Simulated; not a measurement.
# YO6K2Nb, PBE: a self-consistent calculation at fixed positions

Program: an electronic-structure code (development build), plane waves with its own PAW datasets. The cell is a known structure type with other elements put in, then strained and with its atoms displaced. It was generated, and needn't be a real material.

## Input

Lengths are in Å, energies in eV and positions fractional. Keys for the starting density, mixing and convergence are left out.

```yaml
crystal:
  lattice:
    - [0.031567, 4.169805, 4.194864]
    - [4.219808, 0.04483, 4.181601]
    - [4.289261, 4.225994, -0.024622]
  atoms:
    - { symbol: "Y", position: [0.043128, 0.010119, 0.962206] }
    - { symbol: O, position: [0.710512, 0.263569, 0.280395] }
    - { symbol: O, position: [0.245143, 0.728646, 0.292758] }
    - { symbol: O, position: [0.262695, 0.761754, 0.6929] }
    - { symbol: O, position: [0.719559, 0.270094, 0.743826] }
    - { symbol: O, position: [0.264863, 0.267725, 0.74496] }
    - { symbol: O, position: [0.764863, 0.726125, 0.247465] }
    - { symbol: K, position: [0.252038, 0.26449, 0.23608] }
    - { symbol: K, position: [0.794243, 0.729521, 0.736926] }
    - { symbol: Nb, position: [0.501897, 0.481179, 0.533483] }
kpoints:
  mp_grid: { grid: [4, 4, 4], shift: [0.5, 0.5, 0.5] }
magnetization:
  spin_polarized: false
scf:
  occupations: { method: fermi_dirac }
  lower_state_search: "off"
hamiltonian:
  pseudopotentials: { kind: paw }
  xc: pbe
basis:
  ecutwfc: 420
```

## Result

- Free energy: -14887.9591 eV per cell, -1488.7959 eV per atom (its zero depends on the PAW datasets)
- Energy extrapolated to zero smearing: -14887.8267 eV per cell
- Valence electrons: 78
- k-points at the start of the run: 32
- Spin: not polarised

Electrons near each atom are the smooth valence density's integral over a sphere (radii in Å: Y 1.40, O 0.95, K 1.40, Nb 1.40). The spheres may overlap, only waves up to 11 Å⁻¹ are summed, and the values aren't ionic charges.

| Atom | Electrons |
|---|---|
| Y 1 | 9.17 |
| O 2 | 5.56 |
| O 3 | 5.57 |
| O 4 | 5.72 |
| O 5 | 5.78 |
| O 6 | 5.79 |
| O 7 | 5.51 |
| K 8 | 7.87 |
| K 9 | 7.88 |
| Nb 10 | 12.49 |

Long-wave Fourier components of the smooth valence density, as its integral over the cell times exp(-iG·r), in electrons:

| h k l | d, Å | Re | Im |
|---|---|---|---|
| 0 0 1 | 4.913 | -6.48 | 3.84 |
| 1 1 1 | 4.875 | -5.86 | 0.21 |
| 1 0 0 | 4.826 | -2.87 | -2.51 |
| 0 1 0 | 4.806 | -6.10 | -1.69 |
| 0 1 1 | 4.238 | 13.9 | -1.70 |
| 1 1 0 | 4.200 | 13.1 | 2.29 |
| 1 0 1 | 4.175 | 13.6 | -0.34 |
| 1 1 2 | 3.010 | 13.8 | -1.62 |
| 1 0 -1 | 2.997 | 12.5 | -0.46 |
| 1 2 1 | 2.970 | 13.1 | -0.73 |
| 0 1 -1 | 2.965 | 12.2 | -2.44 |
| 2 1 1 | 2.957 | 12.3 | -2.65 |
| 1 -1 0 | 2.939 | 12.5 | -6.88 |
| 0 1 2 | 2.574 | 3.41 | 4.42 |

This state isn't known to be the ground state.
